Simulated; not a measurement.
# Ag5SrIn3Nb, r2SCAN: a self-consistent calculation at fixed positions

Program: an electronic-structure code (development build), plane waves with its own PAW datasets. The cell is a stack of two films. It was generated, and needn't be a real material.

## Input

Lengths are in Å, energies in eV and positions fractional. Keys for the starting density, mixing and convergence are left out.

```yaml
crystal:
  lattice:
    - [6.103105, 0.03223, -0.124499]
    - [0.024402, 4.669298, -0.043616]
    - [-0.184354, -0.085302, 9.157967]
  atoms:
    - { symbol: Ag, position: [0.304628, 0.028886, 0.391557] }
    - { symbol: Ag, position: [0.318912, 0.037287, 0.0565] }
    - { symbol: Ag, position: [0.53474, 0.560124, 0.469701] }
    - { symbol: Ag, position: [0.098672, 0.575066, 0.485694] }
    - { symbol: Ag, position: [0.310104, 0.562525, 0.191314] }
    - { symbol: Sr, position: [0.821989, 0.015337, 0.196181] }
    - { symbol: In, position: [0.826883, 0.737181, 0.839447] }
    - { symbol: In, position: [0.083593, 0.179374, 0.679448] }
    - { symbol: In, position: [0.307205, 0.723843, 0.836468] }
    - { symbol: Nb, position: [0.568461, 0.206912, 0.660125] }
kpoints:
  mp_grid: { grid: [3, 4, 2], shift: [0.0, 0.0, 0.5] }
magnetization:
  spin_polarized: true
scf:
  occupations: { method: fermi_dirac }
hamiltonian:
  pseudopotentials: { kind: paw }
  xc: r2scan
basis:
  ecutwfc: 500
```

## Result

- Free energy: -62970.4454 eV per cell, -6297.0445 eV per atom (its zero depends on the PAW datasets)
- Energy extrapolated to zero smearing: -62970.3492 eV per cell
- Valence electrons: 157
- k-points at the start of the run: 12
- Spin: collinear
- Total spin moment of the cell: about 1.4 μB

Electrons near each atom are the smooth valence density's integral over a sphere (radii in Å: Ag 1.40, Sr 1.40, In 1.40, Nb 1.40). The spheres may overlap, only waves up to 11 Å⁻¹ are summed, and the values aren't ionic charges. The spin moments are the program's own, from other spheres that don't overlap.

| Atom | Electrons | Spin moment, μB |
|---|---|---|
| Ag 1 | 18.14 | 0.01 |
| Ag 2 | 18.20 | 0.00 |
| Ag 3 | 18.22 | 0.03 |
| Ag 4 | 18.09 | 0.00 |
| Ag 5 | 18.09 | 0.00 |
| Sr 6 | 7.92 | 0.00 |
| In 7 | 11.41 | 0.01 |
| In 8 | 11.53 | -0.02 |
| In 9 | 11.52 | 0.00 |
| Nb 10 | 11.11 | 0.82 |

Long-wave Fourier components of the smooth valence density, as its integral over the cell times exp(-iG·r), in electrons:

| h k l | d, Å | Re | Im |
|---|---|---|---|
| 0 0 1 | 9.151 | -22.3 | -6.31 |
| 1 0 0 | 6.099 | -17.6 | -48.3 |
| 1 0 -1 | 5.173 | 22.4 | -11.3 |
| 1 0 1 | 4.983 | -20.6 | 12.2 |
| 0 1 0 | 4.668 | -1.35 | 13.5 |
| 0 0 2 | 4.576 | 9.20 | 0.63 |
| 0 1 -1 | 4.190 | 19.8 | 6.41 |
| 0 1 1 | 4.128 | 24.9 | 6.92 |
| 1 0 -2 | 3.733 | -6.16 | -10.1 |
| 1 1 0 | 3.725 | 3.26 | -2.86 |
| 1 -1 0 | 3.689 | -1.59 | -5.80 |
| 1 0 2 | 3.591 | -7.93 | -10.1 |
| 1 1 -1 | 3.498 | -5.06 | 5.05 |
| 1 -1 -1 | 3.434 | -6.04 | -0.18 |

This state isn't known to be the ground state.
